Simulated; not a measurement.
# Ag4Sc, PBE: a self-consistent calculation at fixed positions

Program: an electronic-structure code (development build), plane waves with its own PAW datasets. The cell is a known structure type with other elements put in, at an estimated volume. It was generated, and needn't be a real material.

## Input

Lengths are in Å, energies in eV and positions fractional. Keys for the starting density, mixing and convergence are left out.

```yaml
crystal:
  lattice:
    - [0.0, 0.0, 4.160112]
    - [3.336413, -3.336413, 2.080056]
    - [3.336413, 3.336413, -2.080056]
  atoms:
    - { symbol: Ag, position: [0.4, 0.8, 0.6] }
    - { symbol: Ag, position: [0.2, 0.4, 0.8] }
    - { symbol: Ag, position: [0.6, 0.2, 0.4] }
    - { symbol: Ag, position: [0.8, 0.6, 0.2] }
    - { symbol: Sc, position: [0.0, 0.0, 0.0] }
kpoints:
  mp_grid: { grid: [5, 4, 4], shift: [0.5, 0.5, 0.5] }
magnetization:
  spin_polarized: false
scf:
  occupations: { method: gaussian, width: 0.0227 }
  lower_state_search: "off"
hamiltonian:
  pseudopotentials: { kind: paw }
  xc: pbe
basis:
  ecutwfc: 420
```

## Result

- Free energy: -32499.0965 eV per cell, -6499.8193 eV per atom (its zero depends on the PAW datasets)
- Energy extrapolated to zero smearing: -32499.0962 eV per cell
- Valence electrons: 87
- k-points at the start of the run: 40
- Spin: not polarised

Electrons near each atom are the smooth valence density's integral over a sphere (radii in Å: Ag 1.40, Sc 1.40). The spheres may overlap, only waves up to 11 Å⁻¹ are summed, and the values aren't ionic charges.

| Atom | Electrons |
|---|---|
| Ag 1 | 18.09 |
| Ag 2 | 18.09 |
| Ag 3 | 18.09 |
| Ag 4 | 18.09 |
| Sc 5 | 9.45 |

Long-wave Fourier components of the smooth valence density, as its integral over the cell times exp(-iG·r), in electrons:

| h k l | d, Å | Re | Im |
|---|---|---|---|
| 0 0 1 | 4.718 | -7.49 | 0.00 |
| 0 1 0 | 4.718 | -7.49 | 0.00 |
| 1 1 -1 | 3.530 | -6.95 | 0.00 |
| 1 0 0 | 3.530 | -6.95 | 0.00 |
| 1 0 -1 | 3.530 | -6.95 | 0.00 |
| 1 1 0 | 3.530 | -6.95 | 0.00 |
| 0 1 -1 | 3.336 | -6.78 | 0.00 |
| 0 1 1 | 3.336 | -6.78 | 0.00 |
| 1 0 1 | 2.425 | 46.9 | 0.00 |
| 1 0 -2 | 2.425 | -5.32 | 0.00 |
| 1 1 -2 | 2.425 | 46.9 | 0.00 |
| 1 1 1 | 2.425 | -5.32 | 0.00 |
| 1 2 0 | 2.425 | 46.9 | 0.00 |
| 1 2 -1 | 2.425 | -5.32 | 0.00 |

This state isn't known to be the ground state.
